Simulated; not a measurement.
# S11NaZr2Ag, PBEsol: a self-consistent calculation at fixed positions

Program: an electronic-structure code (development build), plane waves with its own PAW datasets. The cell is a known structure type with other elements put in, at an estimated volume, with no exact symmetry. It was generated, and needn't be a real material.

## Input

Lengths are in Å, energies in eV and positions fractional. Keys for the starting density, mixing and convergence are left out.

```yaml
crystal:
  lattice:
    - [9.48430557, -0.00632024, -0.05646596]
    - [-0.80267824, 6.79431892, 0.08276267]
    - [-2.64043747, -2.18878031, 6.18879542]
  atoms:
    - { symbol: S, position: [0.34952, 0.736671, 0.609672] }
    - { symbol: S, position: [0.652499, 0.269076, 0.401714] }
    - { symbol: S, position: [0.012518, 0.328467, 0.341291] }
    - { symbol: S, position: [0.994376, 0.674981, 0.664591] }
    - { symbol: Na, position: [0.997755, 0.990879, 0.001847] }
    - { symbol: S, position: [0.502256, 0.502521, 0.991785] }
    - { symbol: S, position: [0.320015, 0.222504, 0.527281] }
    - { symbol: S, position: [0.68311, 0.786467, 0.469203] }
    - { symbol: Zr, position: [0.233143, 0.513991, 0.744988] }
    - { symbol: Zr, position: [0.762137, 0.5103, 0.270197] }
    - { symbol: S, position: [0.114406, 0.254745, 0.84967] }
    - { symbol: S, position: [0.887684, 0.719999, 0.149727] }
    - { symbol: S, position: [0.721326, 0.204679, 0.941118] }
    - { symbol: S, position: [0.294032, 0.801546, 0.066045] }
    - { symbol: Ag, position: [0.505181, 0.995913, 0.495851] }
kpoints:
  mp_grid: { grid: [2, 3, 3], shift: [0.0, 0.0, 0.5] }
magnetization:
  spin_polarized: false
scf:
  occupations: { method: fermi_dirac }
  lower_state_search: "off"
hamiltonian:
  pseudopotentials: { kind: paw }
  xc: pbesol
basis:
  ecutwfc: 420
```

## Result

- Free energy: -26988.1787 eV per cell, -1799.2119 eV per atom (its zero depends on the PAW datasets)
- Energy extrapolated to zero smearing: -26987.8636 eV per cell
- Valence electrons: 118
- k-points at the start of the run: 10
- Spin: not polarised

Electrons near each atom are the smooth valence density's integral over a sphere (radii in Å: S 1.32, Na 1.40, Zr 1.40, Ag 1.40). The spheres may overlap, only waves up to 11 Å⁻¹ are summed, and the values aren't ionic charges.

| Atom | Electrons |
|---|---|
| S 1 | 5.10 |
| S 2 | 5.09 |
| S 3 | 5.03 |
| S 4 | 5.12 |
| Na 5 | 8.33 |
| S 6 | 5.09 |
| S 7 | 5.00 |
| S 8 | 5.16 |
| Zr 9 | 10.35 |
| Zr 10 | 10.40 |
| S 11 | 5.08 |
| S 12 | 5.18 |
| S 13 | 4.97 |
| S 14 | 5.07 |
| Ag 15 | 18.02 |

Long-wave Fourier components of the smooth valence density, as its integral over the cell times exp(-iG·r), in electrons:

| h k l | d, Å | Re | Im |
|---|---|---|---|
| 1 0 0 | 8.527 | -7.02 | 0.72 |
| 1 0 -1 | 6.494 | -1.54 | -1.84 |
| 0 1 0 | 6.429 | -1.34 | 2.39 |
| 0 0 1 | 6.198 | -13.2 | -0.13 |
| 1 -1 0 | 5.847 | -13.4 | 0.35 |
| 0 1 -1 | 5.424 | -8.22 | 0.49 |
| 1 1 -1 | 4.977 | 54.3 | -2.17 |
| 1 1 0 | 4.630 | -9.32 | -0.05 |
| 2 0 -1 | 4.522 | -9.90 | 2.00 |
| 2 0 0 | 4.263 | 4.84 | -0.89 |
| 1 -1 1 | 4.260 | 4.43 | -1.24 |
| 1 -1 -1 | 4.247 | 39.6 | 0.20 |
| 1 0 1 | 4.231 | 45.1 | -0.59 |
| 2 -1 0 | 4.022 | 39.9 | -0.56 |

This state isn't known to be the ground state.
